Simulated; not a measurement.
# KRh2As2, r2SCAN0: a self-consistent calculation at fixed positions

Program: an electronic-structure code (development build), plane waves with its own PAW datasets. The cell is a known structure type with other elements put in, at an estimated volume. It was generated, and needn't be a real material.

## Input

Lengths are in Å, energies in eV and positions fractional. Keys for the starting density, mixing and convergence are left out.

```yaml
crystal:
  lattice:
    - [0.0, 3.977688, 0.0]
    - [3.977688, 0.0, 0.0]
    - [1.988844, 1.988844, -6.649622]
  atoms:
    - { symbol: K, position: [0.0, 0.0, 0.0] }
    - { symbol: Rh, position: [0.75, 0.25, 0.5] }
    - { symbol: Rh, position: [0.25, 0.75, 0.5] }
    - { symbol: As, position: [0.36, 0.36, 0.28] }
    - { symbol: As, position: [0.64, 0.64, 0.72] }
kpoints:
  mp_grid: { grid: [3, 3, 2], shift: [0, 0, 0] }
magnetization:
  spin_polarized: false
scf:
  occupations: { method: fermi_dirac }
hamiltonian:
  pseudopotentials: { kind: paw }
  xc: r2scan0
basis:
  ecutwfc: 500
```

## Result

The hybrid ran on the mesh above. Its free energy and density were then corrected to a 5×5×3 mesh, by adding the change that an r2SCAN run showed between the two meshes.

- Free energy: -24100.8203 eV per cell, -4820.1641 eV per atom (its zero depends on the PAW datasets)
- Valence electrons: 73
- k-points at the start of the run: 8
- Spin: not polarised

Electrons near each atom are the smooth valence density's integral over a sphere (radii in Å: K 1.40, Rh 1.40, As 1.40). The spheres may overlap, only waves up to 11 Å⁻¹ are summed, and the values aren't ionic charges.

| Atom | Electrons |
|---|---|
| K 1 | 7.86 |
| Rh 2 | 16.45 |
| Rh 3 | 16.45 |
| As 4 | 14.25 |
| As 5 | 14.25 |

Long-wave Fourier components of the smooth valence density, as its integral over the cell times exp(-iG·r), in electrons:

| h k l | d, Å | Re | Im |
|---|---|---|---|
| 0 0 1 | 6.650 | -28.2 | 0.00 |
| 0 1 0 | 3.811 | -8.59 | 0.00 |
| 0 1 1 | 3.811 | -8.59 | 0.00 |
| 1 0 0 | 3.811 | -8.59 | 0.00 |
| 1 0 1 | 3.811 | -8.59 | 0.00 |
| 0 0 2 | 3.325 | 8.59 | 0.00 |
| 0 1 2 | 2.961 | 22.3 | 0.00 |
| 0 1 -1 | 2.961 | 22.3 | 0.00 |
| 1 0 2 | 2.961 | 22.3 | 0.00 |
| 1 0 -1 | 2.961 | 22.3 | 0.00 |
| 1 1 1 | 2.813 | 3.69 | 0.00 |
| 1 -1 0 | 2.813 | 3.70 | 0.00 |
| 1 1 0 | 2.590 | 19.7 | 0.00 |
| 1 1 2 | 2.590 | 19.7 | 0.00 |

This state isn't known to be the ground state.
